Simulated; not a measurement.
# BiKS2, a composed functional: a self-consistent calculation at fixed positions

Program: an electronic-structure code (development build), plane waves with its own PAW datasets. The cell matches entry 1559617 of the Crystallography Open Database, at 1.038 times its volume per atom.

## Input

Lengths are in Å, energies in eV and positions fractional. Keys for the starting density, mixing and convergence are left out.

```yaml
crystal:
  lattice:
    - [2.090498, 3.620843, 0.0]
    - [-2.090498, 3.620843, 0.0]
    - [0.0, -2.413895, 7.456559]
  atoms:
    - { symbol: Bi, position: [0.0, 0.0, 0.0] }
    - { symbol: K, position: [0.5, 0.5, 0.5] }
    - { symbol: S, position: [0.73773, 0.73773, 0.21319] }
    - { symbol: S, position: [0.26227, 0.26227, 0.78681] }
kpoints:
  mp_grid: { grid: [3, 3, 1], shift: [0, 0, 0] }
magnetization:
  spin_polarized: false
scf:
  occupations: { method: fermi_dirac }
hamiltonian:
  pseudopotentials: { kind: paw }
  xc:
    exchange: hjs_pbesol
    correlation: pbesol
    exx: { coeff: 0.285, omega: 0.198 }
basis:
  ecutwfc: 420
```

## Result

The hybrid ran on the mesh above. Its free energy and density were then corrected to a 5×5×3 mesh, by adding the change that a PBEsol run showed between the two meshes.

- Free energy: -15601.5880 eV per cell, -3900.3970 eV per atom (its zero depends on the PAW datasets)
- Valence electrons: 36
- k-points at the start of the run: 4
- Spin: not polarised

Electrons near each atom are the smooth valence density's integral over a sphere (radii in Å: Bi 1.40, K 1.40, S 1.32). The spheres may overlap, only waves up to 11 Å⁻¹ are summed, and the values aren't ionic charges.

| Atom | Electrons |
|---|---|
| Bi 1 | 12.52 |
| K 2 | 7.84 |
| S 3 | 5.24 |
| S 4 | 5.24 |

Long-wave Fourier components of the smooth valence density, as the integral over the cell of the density times exp(-iG·r), in electrons:

| h k l | d, Å | Re | Im |
|---|---|---|---|
| 0 0 1 | 7.457 | 7.68 | 0.00 |
| 0 0 2 | 3.728 | 8.93 | 0.00 |
| 0 1 0 | 3.574 | 2.82 | 0.00 |
| 1 0 0 | 3.574 | 2.82 | 0.00 |
| 1 1 -1 | 3.574 | 2.82 | 0.00 |
| 0 1 -1 | 3.445 | 8.06 | 0.00 |
| 1 0 -1 | 3.445 | 8.06 | 0.00 |
| 1 1 0 | 3.445 | 8.06 | 0.00 |
| 0 1 1 | 3.039 | 18.2 | 0.00 |
| 1 0 1 | 3.039 | 18.2 | 0.00 |
| 1 1 -2 | 3.039 | 18.2 | 0.00 |
| 0 1 -2 | 2.815 | 0.81 | 0.00 |
| 1 0 -2 | 2.815 | 0.81 | 0.00 |
| 1 1 1 | 2.815 | 0.81 | 0.00 |

This state isn't known to be the ground state.
